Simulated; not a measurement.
# MnCl2, a composed functional: a self-consistent calculation at fixed positions

Program: an electronic-structure code (development build), plane waves with its own PAW datasets. The cell is strained, with displaced atoms. It was generated, and needn't be a real material.

## Input

Lengths are in Å, energies in eV and positions fractional. Keys for the starting density, mixing and convergence are left out.

```yaml
crystal:
  lattice:
    - [3.671565, 0.048933, -0.007785]
    - [-1.793405, 3.269215, 0.007663]
    - [-0.040551, -2.188906, 6.123469]
  atoms:
    - { symbol: Mn, position: [0.007277, 0.02112, 0.003327], spin: 4.5 }
    - { symbol: Cl, position: [0.317218, 0.554692, 0.770063] }
    - { symbol: Cl, position: [0.7654, 0.492905, 0.257375] }
kpoints:
  mp_grid: { grid: [3, 4, 2], shift: [0, 0, 0] }
magnetization:
  spin_polarized: true
scf:
  occupations: { method: fermi_dirac, width: 0.0181 }
hamiltonian:
  pseudopotentials: { kind: paw }
  xc:
    exchange: pbe
    correlation: pbe
    exx: { coeff: 0.163, omega: 0.216 }
basis:
  ecutwfc: 420
```

## Result

The hybrid ran on the mesh above. Its free energy and density were then corrected to a 6×6×3 mesh, by adding the change that a PBE run showed between the two meshes.

- Free energy: -6062.1601 eV per cell, -2020.7200 eV per atom (its zero depends on the PAW datasets)
- Valence electrons: 29
- k-points at the start of the run: 14
- Spin: collinear
- Total spin moment of the cell: about 5.0 μB

Electrons near each atom are the smooth valence density's integral over a sphere (radii in Å: Mn 1.40, Cl 1.28). The spheres may overlap, only waves up to 11 Å⁻¹ are summed, and the values aren't ionic charges. The spin moments are the program's own, from other spheres that don't overlap.

| Atom | Electrons | Spin moment, μB |
|---|---|---|
| Mn 1 | 13.74 | 4.43 |
| Cl 2 | 6.24 | 0.08 |
| Cl 3 | 6.22 | 0.08 |

Long-wave Fourier components of the smooth valence density, as the integral over the cell of the density times exp(-iG·r), in electrons:

| h k l | d, Å | Re | Im |
|---|---|---|---|
| 0 0 1 | 6.126 | 13.7 | -0.35 |
| 0 1 -1 | 3.240 | 11.8 | -1.27 |
| 1 0 0 | 3.192 | 9.37 | -0.15 |
| 1 -1 0 | 3.127 | 10.2 | 0.95 |
| 0 1 0 | 3.102 | 3.24 | -0.31 |
| 0 0 2 | 3.063 | 3.34 | 0.81 |
| 1 0 -1 | 3.060 | 3.30 | 1.01 |
| 1 -1 1 | 2.993 | 3.38 | 2.07 |
| 0 1 -2 | 2.673 | 15.4 | -0.75 |
| 1 0 1 | 2.646 | 14.8 | -2.52 |
| 1 -1 -1 | 2.616 | 15.0 | 0.88 |
| 0 1 1 | 2.455 | 7.70 | -1.09 |
| 1 0 -2 | 2.435 | 9.29 | -0.05 |
| 1 -1 2 | 2.395 | 8.57 | 0.51 |

This state isn't known to be the ground state. The atoms' spin moments are those before the correction to the finer mesh.
